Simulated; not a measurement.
# Sb2Au2Eu2, r2SCAN: a self-consistent calculation at fixed positions

Program: an electronic-structure code (development build), plane waves with its own PAW datasets. The cell matches entry 7209387 of the Crystallography Open Database, at 1.030 times its volume per atom.

## Input

Lengths are in Å, energies in eV and positions fractional. Keys for the starting density, mixing and convergence are left out.

```yaml
crystal:
  lattice:
    - [4.71595317, 0.0, 0.0]
    - [-2.35797658, 4.08413261, 0.0]
    - [0.0, 0.0, 8.57133831]
  atoms:
    - { symbol: Sb, position: [0.3333, 0.6667, 0.25] }
    - { symbol: Sb, position: [0.6666, 0.3333, 0.75] }
    - { symbol: Au, position: [0.3333, 0.6667, 0.75] }
    - { symbol: Au, position: [0.6666, 0.3333, 0.25] }
    - { symbol: Eu, position: [0.0, 0.0, 0.0] }
    - { symbol: Eu, position: [0.0, 0.0, 0.5] }
kpoints:
  mp_grid: { grid: [5, 5, 2], shift: [0.0, 0.0, 0.5] }
magnetization:
  spin_polarized: true
scf:
  occupations: { method: fermi_dirac, width: 0.0897 }
hamiltonian:
  pseudopotentials: { kind: paw }
  xc: r2scan
basis:
  ecutwfc: 500
```

## Result

- Free energy: -56891.6433 eV per cell, -9481.9406 eV per atom (its zero depends on the PAW datasets)
- Energy extrapolated to zero smearing: -56891.6050 eV per cell
- Valence electrons: 102
- k-points at the start of the run: 9
- Spin: collinear
- Total spin moment of the cell: about 14.0 μB

Electrons near each atom are the smooth valence density's integral over a sphere (radii in Å: Sb 1.40, Au 1.40, Eu 1.40). The spheres may overlap, only waves up to 11 Å⁻¹ are summed, and the values aren't ionic charges. The spin moments are the program's own, from other spheres that don't overlap.

| Atom | Electrons | Spin moment, μB |
|---|---|---|
| Sb 1 | 13.24 | -0.04 |
| Sb 2 | 13.24 | -0.04 |
| Au 3 | 17.93 | -0.01 |
| Au 4 | 17.93 | -0.01 |
| Eu 5 | 14.75 | 6.90 |
| Eu 6 | 14.75 | 6.90 |

Long-wave Fourier components of the smooth valence density, as its integral over the cell times exp(-iG·r), in electrons:

| h k l | d, Å | Re | Im |
|---|---|---|---|
| 0 0 2 | 4.286 | -27.4 | 0.00 |
| 1 0 0 | 4.084 | -1.43 | -0.01 |
| 1 -1 0 | 4.084 | -1.43 | -0.01 |
| 0 1 0 | 4.084 | -1.42 | 0.00 |
| 1 0 1 | 3.687 | 5.74 | 0.00 |
| 1 0 -1 | 3.687 | -5.74 | 0.00 |
| 1 -1 1 | 3.687 | -5.74 | 0.00 |
| 1 -1 -1 | 3.687 | 5.74 | 0.00 |
| 0 1 1 | 3.687 | -5.74 | 0.00 |
| 0 1 -1 | 3.687 | 5.74 | 0.00 |
| 1 0 2 | 2.957 | 39.6 | 0.01 |
| 1 0 -2 | 2.957 | 39.6 | 0.01 |
| 1 -1 2 | 2.957 | 39.6 | 0.01 |
| 1 -1 -2 | 2.957 | 39.6 | 0.01 |

This state isn't known to be the ground state.
